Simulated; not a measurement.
# Ru2F6Sn4Ir4, a composed functional: a self-consistent calculation at fixed positions

Program: an electronic-structure code (development build), plane waves with its own PAW datasets. The cell is a stack of two films. It was generated, and needn't be a real material.

## Input

Lengths are in Å, energies in eV and positions fractional. Keys for the starting density, mixing and convergence are left out.

```yaml
crystal:
  lattice:
    - [4.534237, 0.093758, -0.029385]
    - [2.348314, 4.050987, 0.009949]
    - [-0.099132, 0.09599, 16.106003]
  atoms:
    - { symbol: Ru, position: [0.68755, 0.594435, 0.143778] }
    - { symbol: Ru, position: [0.346051, 0.223354, 0.327998] }
    - { symbol: F, position: [0.702115, 0.886674, 0.050347] }
    - { symbol: F, position: [0.370108, 0.582478, 0.047885] }
    - { symbol: F, position: [0.02293, 0.224168, 0.04266] }
    - { symbol: F, position: [0.684675, 0.245389, 0.238014] }
    - { symbol: F, position: [0.002241, 0.548199, 0.234516] }
    - { symbol: F, position: [0.35827, 0.905733, 0.23746] }
    - { symbol: Sn, position: [0.83334, 0.44148, 0.439113] }
    - { symbol: Sn, position: [0.783881, 0.447631, 0.725849] }
    - { symbol: Sn, position: [0.138533, 0.776475, 0.583543] }
    - { symbol: Sn, position: [0.148171, 0.771196, 0.875896] }
    - { symbol: Ir, position: [0.477451, 0.116959, 0.659821] }
    - { symbol: Ir, position: [0.479881, 0.112491, 0.952459] }
    - { symbol: Ir, position: [0.456771, 0.119416, 0.50926] }
    - { symbol: Ir, position: [0.45945, 0.151035, 0.802803] }
kpoints:
  mp_grid: { grid: [5, 5, 2], shift: [0.5, 0.5, 0.5] }
magnetization:
  spin_polarized: false
scf:
  occupations: { method: gaussian, width: 0.0978 }
  lower_state_search: "off"
hamiltonian:
  pseudopotentials: { kind: paw }
  xc: { exchange: slater, correlation: lyp }
basis:
  ecutwfc: 420
```

## Result

- Free energy: -85627.1821 eV per cell, -5351.6989 eV per atom (its zero depends on the PAW datasets)
- Energy extrapolated to zero smearing: -85627.1418 eV per cell
- Valence electrons: 198
- k-points at the start of the run: 25
- Spin: not polarised

Electrons near each atom are the smooth valence density's integral over a sphere (radii in Å: Ru 1.40, F 0.96, Sn 1.40, Ir 1.40). The spheres may overlap, only waves up to 11 Å⁻¹ are summed, and the values aren't ionic charges.

| Atom | Electrons |
|---|---|
| Ru 1 | 14.77 |
| Ru 2 | 14.72 |
| F 3 | 6.72 |
| F 4 | 6.57 |
| F 5 | 6.54 |
| F 6 | 6.57 |
| F 7 | 6.64 |
| F 8 | 6.60 |
| Sn 9 | 12.19 |
| Sn 10 | 12.25 |
| Sn 11 | 12.21 |
| Sn 12 | 12.15 |
| Ir 13 | 16.24 |
| Ir 14 | 15.97 |
| Ir 15 | 15.95 |
| Ir 16 | 16.22 |

Long-wave Fourier components of the smooth valence density, as its integral over the cell times exp(-iG·r), in electrons:

| h k l | d, Å | Re | Im |
|---|---|---|---|
| 0 0 1 | 16.104 | 2.94 | 7.52 |
| 0 0 2 | 8.052 | -1.75 | -7.63 |
| 0 0 3 | 5.368 | -1.89 | 6.11 |
| 0 0 4 | 4.026 | 14.4 | -2.92 |
| 1 1 0 | 4.014 | -37.0 | 8.43 |
| 0 1 0 | 4.001 | 11.1 | -27.0 |
| 1 1 -1 | 3.900 | 29.1 | -3.74 |
| 0 1 1 | 3.895 | 3.91 | 34.0 |
| 1 1 1 | 3.890 | -13.5 | 1.09 |
| 1 0 0 | 3.875 | -39.2 | -4.65 |
| 0 1 -1 | 3.872 | -3.84 | -5.28 |
| 1 0 -1 | 3.783 | -11.2 | 13.1 |
| 1 0 1 | 3.753 | 6.14 | -3.72 |
| 0 1 2 | 3.601 | 29.3 | 14.9 |

This state isn't known to be the ground state.
